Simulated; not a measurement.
# Ag4O4Pt2, PBE: a self-consistent calculation at fixed positions

Program: an electronic-structure code (development build), plane waves with its own PAW datasets. The cell is a known structure type with other elements put in, at an estimated volume. It was generated, and needn't be a real material.

## Input

Lengths are in Å, energies in eV and positions fractional. Keys for the starting density, mixing and convergence are left out.

```yaml
crystal:
  lattice:
    - [2.686268, 4.136144, 3.105027]
    - [5.773042, 0.0, 0.0]
    - [-2.686268, 4.136144, -3.105027]
  atoms:
    - { symbol: Ag, position: [0.0, 0.5, 0.5] }
    - { symbol: Ag, position: [0.0, 0.0, 0.5] }
    - { symbol: O, position: [0.641, 0.865, 0.749] }
    - { symbol: O, position: [0.249, 0.635, 0.141] }
    - { symbol: O, position: [0.359, 0.135, 0.251] }
    - { symbol: O, position: [0.751, 0.365, 0.859] }
    - { symbol: Pt, position: [0.375, 0.75, 0.875] }
    - { symbol: Pt, position: [0.625, 0.25, 0.125] }
    - { symbol: Ag, position: [0.5, 0.0, 0.5] }
    - { symbol: Ag, position: [0.0, 0.5, 0.0] }
kpoints:
  mp_grid: { grid: [4, 4, 4], shift: [0.0, 0.0, 0.0] }
magnetization:
  spin_polarized: false
scf:
  occupations: { method: fermi_dirac }
  lower_state_search: "off"
hamiltonian:
  pseudopotentials: { kind: paw }
  xc: pbe
basis:
  ecutwfc: 420
```

## Result

- Free energy: -57665.0461 eV per cell, -5766.5046 eV per atom (its zero depends on the PAW datasets)
- Energy extrapolated to zero smearing: -57664.9108 eV per cell
- Valence electrons: 136
- k-points at the start of the run: 24
- Spin: not polarised

Electrons near each atom are the smooth valence density's integral over a sphere (radii in Å: Ag 1.40, O 0.95, Pt 1.40). The spheres may overlap, only waves up to 11 Å⁻¹ are summed, and the values aren't ionic charges.

| Atom | Electrons |
|---|---|
| Ag 1 | 18.31 |
| Ag 2 | 18.31 |
| O 3 | 5.63 |
| O 4 | 5.63 |
| O 5 | 5.63 |
| O 6 | 5.63 |
| Pt 7 | 16.67 |
| Pt 8 | 16.67 |
| Ag 9 | 18.38 |
| Ag 10 | 18.38 |

Long-wave Fourier components of the smooth valence density, as its integral over the cell times exp(-iG·r), in electrons:

| h k l | d, Å | Re | Im |
|---|---|---|---|
| 0 0 1 | 4.966 | -4.70 | 0.00 |
| 1 0 0 | 4.966 | 4.70 | 0.00 |
| 0 1 -1 | 4.728 | -13.9 | 0.00 |
| 1 1 0 | 4.728 | -13.9 | 0.00 |
| 1 0 1 | 4.136 | -15.6 | 0.00 |
| 1 0 -1 | 3.105 | -8.42 | 0.00 |
| 1 1 1 | 3.003 | 29.8 | 0.00 |
| 1 -1 1 | 3.003 | -29.8 | 0.00 |
| 0 1 -2 | 2.910 | 10.2 | 0.00 |
| 2 1 0 | 2.910 | -10.2 | 0.00 |
| 1 2 -1 | 2.881 | 8.68 | 0.00 |
| 0 1 1 | 2.661 | -41.1 | 0.00 |
| 1 -1 0 | 2.661 | -41.1 | 0.00 |
| 0 2 -1 | 2.549 | -21.9 | 0.00 |

This state isn't known to be the ground state.
